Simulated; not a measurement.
# Sr2In4As4, r2SCAN: a self-consistent calculation at fixed positions

Program: an electronic-structure code (development build), plane waves with its own PAW datasets. The cell is a known structure type with other elements put in, then strained and with its atoms displaced. It was generated, and needn't be a real material.

## Input

Lengths are in Å, energies in eV and positions fractional. Keys for the starting density, mixing and convergence are left out.

```yaml
crystal:
  lattice:
    - [2.105966, 3.60659, 0.036455]
    - [-2.153252, 3.633891, 0.006937]
    - [0.128407, 0.108984, 18.081843]
  atoms:
    - { symbol: Sr, position: [0.955287, 0.061274, 0.50264] }
    - { symbol: Sr, position: [0.956871, 0.997398, 0.984626] }
    - { symbol: In, position: [0.681775, 0.643465, 0.323823] }
    - { symbol: In, position: [0.299602, 0.305649, 0.826654] }
    - { symbol: In, position: [0.653063, 0.664666, 0.174788] }
    - { symbol: In, position: [0.369657, 0.379976, 0.673566] }
    - { symbol: As, position: [0.323529, 0.357303, 0.396972] }
    - { symbol: As, position: [0.657084, 0.655948, 0.878579] }
    - { symbol: As, position: [0.259831, 0.378134, 0.111349] }
    - { symbol: As, position: [0.615909, 0.655909, 0.613314] }
kpoints:
  mp_grid: { grid: [5, 5, 1], shift: [0.0, 0.0, 0.0] }
magnetization:
  spin_polarized: false
scf:
  occupations: { method: fermi_dirac }
  lower_state_search: "off"
hamiltonian:
  pseudopotentials: { kind: paw }
  xc: r2scan
basis:
  ecutwfc: 500
```

## Result

- Free energy: -49021.6023 eV per cell, -4902.1602 eV per atom (its zero depends on the PAW datasets)
- Energy extrapolated to zero smearing: -49021.5943 eV per cell
- Valence electrons: 132
- k-points at the start of the run: 13
- Spin: not polarised

Electrons near each atom are the smooth valence density's integral over a sphere (radii in Å: Sr 1.40, In 1.40, As 1.40). The spheres may overlap, only waves up to 11 Å⁻¹ are summed, and the values aren't ionic charges.

| Atom | Electrons |
|---|---|
| Sr 1 | 8.06 |
| Sr 2 | 8.02 |
| In 3 | 11.44 |
| In 4 | 11.57 |
| In 5 | 11.51 |
| In 6 | 11.68 |
| As 7 | 14.17 |
| As 8 | 14.31 |
| As 9 | 14.18 |
| As 10 | 14.46 |

Long-wave Fourier components of the smooth valence density, as the integral over the cell of the density times exp(-iG·r), in electrons:

| h k l | d, Å | Re | Im |
|---|---|---|---|
| 0 0 1 | 18.079 | -0.94 | 2.37 |
| 0 0 2 | 9.040 | -1.43 | 1.08 |
| 0 0 3 | 6.027 | -3.91 | 0.71 |
| 0 0 4 | 4.520 | -46.3 | 1.86 |
| 0 1 0 | 3.692 | -36.8 | 0.30 |
| 1 0 0 | 3.650 | -27.2 | -1.04 |
| 0 1 -1 | 3.622 | -0.47 | 0.12 |
| 1 1 0 | 3.620 | -21.7 | -3.47 |
| 0 0 5 | 3.616 | 1.22 | -4.26 |
| 0 1 1 | 3.613 | 4.27 | 4.41 |
| 1 0 1 | 3.590 | 7.57 | -6.37 |
| 1 0 -1 | 3.565 | 4.81 | 4.98 |
| 1 1 1 | 3.558 | -7.25 | 4.61 |
| 1 1 -1 | 3.541 | -6.80 | -4.85 |

This state isn't known to be the ground state.
